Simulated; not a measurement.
# Ca4Zr4O12, a composed functional: a self-consistent calculation at fixed positions

Program: an electronic-structure code (development build), plane waves with its own PAW datasets. The cell is strained, with displaced atoms. It was generated, and needn't be a real material.

## Input

Lengths are in Å, energies in eV and positions fractional. Keys for the starting density, mixing and convergence are left out.

```yaml
crystal:
  lattice:
    - [4.04108, 4.037115, -4.034913]
    - [-4.031542, 4.034288, 4.041624]
    - [4.040362, 0.008125, 4.042319]
  atoms:
    - { symbol: Ca, position: [0.944156, 0.003271, 0.990388] }
    - { symbol: Ca, position: [0.489318, 0.481852, 0.00338] }
    - { symbol: Ca, position: [0.786334, 0.208459, 0.497794] }
    - { symbol: Ca, position: [0.263674, 0.75317, 0.469207] }
    - { symbol: Zr, position: [0.223076, 0.242003, 0.478945] }
    - { symbol: Zr, position: [0.781048, 0.766149, 0.490697] }
    - { symbol: Zr, position: [0.497489, 0.016597, 0.984825] }
    - { symbol: Zr, position: [0.00397, 0.502105, 0.987042] }
    - { symbol: O, position: [0.348483, 0.141374, 0.247071] }
    - { symbol: O, position: [0.839838, 0.607999, 0.271232] }
    - { symbol: O, position: [0.113117, 0.404847, 0.745714] }
    - { symbol: O, position: [0.638082, 0.876804, 0.771466] }
    - { symbol: O, position: [0.403163, 0.136949, 0.749445] }
    - { symbol: O, position: [0.84525, 0.623752, 0.770074] }
    - { symbol: O, position: [0.117101, 0.368618, 0.241636] }
    - { symbol: O, position: [0.632595, 0.88078, 0.246668] }
    - { symbol: O, position: [0.006187, 0.99151, 0.504311] }
    - { symbol: O, position: [0.507121, 0.498074, 0.472166] }
    - { symbol: O, position: [0.741905, 0.227865, 0.995576] }
    - { symbol: O, position: [0.244904, 0.730253, 0.019462] }
kpoints:
  mp_grid: { grid: [3, 3, 3], shift: [0.5, 0.5, 0.5] }
magnetization:
  spin_polarized: false
scf:
  occupations: { method: fermi_dirac }
  lower_state_search: "off"
hamiltonian:
  pseudopotentials: { kind: paw }
  xc: { exchange: r2scan, correlation: pbe }
basis:
  ecutwfc: 500
```

## Result

- Free energy: -30920.3835 eV per cell, -1546.0192 eV per atom (its zero depends on the PAW datasets)
- Energy extrapolated to zero smearing: -30920.3835 eV per cell
- Valence electrons: 160
- k-points at the start of the run: 14
- Spin: not polarised

Electrons near each atom are the smooth valence density's integral over a sphere (radii in Å: Ca 1.40, Zr 1.40, O 0.95). The spheres may overlap, only waves up to 11 Å⁻¹ are summed, and the values aren't ionic charges.

| Atom | Electrons |
|---|---|
| Ca 1 | 8.39 |
| Ca 2 | 8.25 |
| Ca 3 | 8.33 |
| Ca 4 | 8.24 |
| Zr 5 | 11.11 |
| Zr 6 | 11.38 |
| Zr 7 | 11.18 |
| Zr 8 | 11.12 |
| O 9 | 5.87 |
| O 10 | 5.87 |
| O 11 | 5.90 |
| O 12 | 5.81 |
| O 13 | 5.86 |
| O 14 | 5.82 |
| O 15 | 5.90 |
| O 16 | 5.80 |
| O 17 | 6.02 |
| O 18 | 5.71 |
| O 19 | 5.90 |
| O 20 | 5.83 |

Long-wave Fourier components of the smooth valence density, as the integral over the cell of the density times exp(-iG·r), in electrons:

| h k l | d, Å | Re | Im |
|---|---|---|---|
| 1 0 0 | 6.593 | 3.20 | 4.59 |
| 0 1 0 | 6.590 | 2.24 | -2.14 |
| 0 0 1 | 5.715 | 1.29 | -2.92 |
| 1 -1 0 | 5.710 | 2.01 | 6.40 |
| 0 1 1 | 4.323 | -2.35 | -0.35 |
| 1 0 1 | 4.323 | -9.08 | 2.50 |
| 1 0 -1 | 4.314 | -0.65 | 1.62 |
| 0 1 -1 | 4.312 | -2.40 | -2.86 |
| 1 -1 -1 | 4.040 | -26.2 | 4.23 |
| 1 -1 1 | 4.038 | -25.1 | -3.98 |
| 1 1 0 | 4.036 | -24.2 | 5.63 |
| 2 -1 0 | 3.443 | -1.35 | 10.2 |
| 1 -2 0 | 3.442 | -2.49 | 2.77 |
| 1 1 1 | 3.301 | -5.27 | 3.53 |

This state isn't known to be the ground state.
